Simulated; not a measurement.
# Fe3Pd, r2SCAN: a self-consistent calculation at fixed positions

Program: an electronic-structure code (development build), plane waves with its own PAW datasets. The cell is strained, with displaced atoms. It was generated, and needn't be a real material.

## Input

Lengths are in Å, energies in eV and positions fractional. Keys for the starting density, mixing and convergence are left out.

```yaml
crystal:
  lattice:
    - [3.739759, 0.014222, 0.057466]
    - [0.014222, 3.735234, 0.030601]
    - [0.057466, 0.030601, 3.737278]
  atoms:
    - { symbol: Fe, position: [0.953341, 0.441055, 0.452808] }
    - { symbol: Fe, position: [0.513795, 0.98424, 0.582091] }
    - { symbol: Fe, position: [0.493626, 0.438299, 0.031048] }
    - { symbol: Pd, position: [0.020731, 0.059651, 0.991472] }
kpoints:
  mp_grid: { grid: [5, 5, 5], shift: [0.0, 0.0, 0.0] }
magnetization:
  spin_polarized: false
scf:
  occupations: { method: fermi_dirac }
  lower_state_search: "off"
hamiltonian:
  pseudopotentials: { kind: paw }
  xc: r2scan
basis:
  ecutwfc: 500
```

## Result

- Free energy: -20438.2928 eV per cell, -5109.5732 eV per atom (its zero depends on the PAW datasets)
- Energy extrapolated to zero smearing: -20438.1447 eV per cell
- Valence electrons: 66
- k-points at the start of the run: 63
- Spin: not polarised

Electrons near each atom are the smooth valence density's integral over a sphere (radii in Å: Fe 1.40, Pd 1.40). The spheres may overlap, only waves up to 11 Å⁻¹ are summed, and the values aren't ionic charges.

| Atom | Electrons |
|---|---|
| Fe 1 | 15.96 |
| Fe 2 | 15.84 |
| Fe 3 | 16.00 |
| Pd 4 | 17.76 |

Long-wave Fourier components of the smooth valence density, as the integral over the cell of the density times exp(-iG·r), in electrons:

| h k l | d, Å | Re | Im |
|---|---|---|---|
| 1 0 0 | 3.738 | 0.07 | 2.56 |
| 0 0 1 | 3.736 | 2.64 | 0.81 |
| 0 1 0 | 3.735 | 1.50 | -13.1 |
| 1 0 1 | 2.684 | -0.11 | -11.2 |
| 0 1 1 | 2.663 | -1.86 | 5.57 |
| 1 1 0 | 2.652 | -0.16 | -7.30 |
| 1 -1 0 | 2.633 | -0.91 | 1.65 |
| 0 1 -1 | 2.620 | 2.50 | -15.3 |
| 1 0 -1 | 2.603 | -1.04 | 0.08 |
| 1 1 1 | 2.197 | 29.6 | 1.51 |
| 1 -1 1 | 2.162 | 31.2 | -6.09 |
| 1 -1 -1 | 2.142 | 33.5 | -0.18 |
| 1 1 -1 | 2.129 | 29.9 | 8.56 |
| 2 0 0 | 1.869 | 28.4 | 1.89 |

This state isn't known to be the ground state. Spin polarisation was switched off, and a magnetic state may lie much lower.
